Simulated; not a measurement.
# BaGeO6La2, r2SCAN: a self-consistent calculation at fixed positions

Program: an electronic-structure code (development build), plane waves with its own PAW datasets. The cell is a crystal's, with a point defect. It was generated, and needn't be a real material.

## Input

Lengths are in Å, energies in eV and positions fractional. Keys for the starting density, mixing and convergence are left out.

```yaml
crystal:
  lattice:
    - [5.960949, -0.000588, -0.0003]
    - [2.970048, 5.166312, 0.000493]
    - [2.970143, 1.718692, 4.873887]
  atoms:
    - { symbol: Ba, position: [0.245225, 0.241055, 0.257418] }
    - { symbol: Ge, position: [0.757915, 0.753854, 0.74189] }
    - { symbol: O, position: [0.795019, 0.717454, 0.250601] }
    - { symbol: O, position: [0.265445, 0.806275, 0.687321] }
    - { symbol: O, position: [0.696593, 0.25858, 0.797777] }
    - { symbol: O, position: [0.205315, 0.299498, 0.753938] }
    - { symbol: O, position: [0.750605, 0.205486, 0.293813] }
    - { symbol: O, position: [0.301292, 0.741366, 0.197971] }
    - { symbol: La, position: [0.014478, 0.99415, 0.991069] }
    - { symbol: La, position: [0.496752, 0.496229, 0.504167] }
kpoints:
  mp_grid: { grid: [4, 4, 4], shift: [0.0, 0.0, 0.0] }
magnetization:
  spin_polarized: false
scf:
  occupations: { method: cold, width: 0.0398 }
  lower_state_search: "off"
hamiltonian:
  pseudopotentials: { kind: paw }
  xc: r2scan
total_charge: -1
basis:
  ecutwfc: 500
```

## Result

- Free energy: -26199.6546 eV per cell, -2619.9655 eV per atom (its zero depends on the PAW datasets)
- Energy extrapolated to zero smearing: -26199.6534 eV per cell
- Valence electrons: 83
- k-points at the start of the run: 36
- Spin: not polarised

Electrons near each atom are the smooth valence density's integral over a sphere (radii in Å: Ba 1.40, Ge 1.40, O 0.95, La 1.40). The spheres may overlap, only waves up to 11 Å⁻¹ are summed, and the values aren't ionic charges.

| Atom | Electrons |
|---|---|
| Ba 1 | 7.47 |
| Ge 2 | 12.18 |
| O 3 | 5.75 |
| O 4 | 5.81 |
| O 5 | 5.76 |
| O 6 | 5.79 |
| O 7 | 5.75 |
| O 8 | 5.77 |
| La 9 | 9.16 |
| La 10 | 9.17 |

Long-wave Fourier components of the smooth valence density, as its integral over the cell times exp(-iG·r), in electrons:

| h k l | d, Å | Re | Im |
|---|---|---|---|
| 1 0 0 | 4.874 | -0.29 | 4.51 |
| 0 0 1 | 4.874 | -0.99 | 5.70 |
| 0 1 0 | 4.872 | 0.67 | 5.42 |
| 1 1 1 | 4.862 | 0.39 | -5.39 |
| 0 1 1 | 4.218 | 5.90 | -0.56 |
| 1 0 1 | 4.218 | 6.23 | -0.46 |
| 1 1 0 | 4.218 | 5.99 | 0.05 |
| 1 0 -1 | 2.986 | 11.2 | -0.36 |
| 1 -1 0 | 2.985 | 11.6 | -0.39 |
| 0 1 -1 | 2.985 | 10.6 | -0.47 |
| 2 1 1 | 2.981 | 12.7 | -1.01 |
| 1 1 2 | 2.980 | 12.9 | -0.86 |
| 1 2 1 | 2.980 | 12.8 | 2.03 |
| 1 -1 -1 | 2.546 | -1.20 | -6.59 |

This state isn't known to be the ground state.
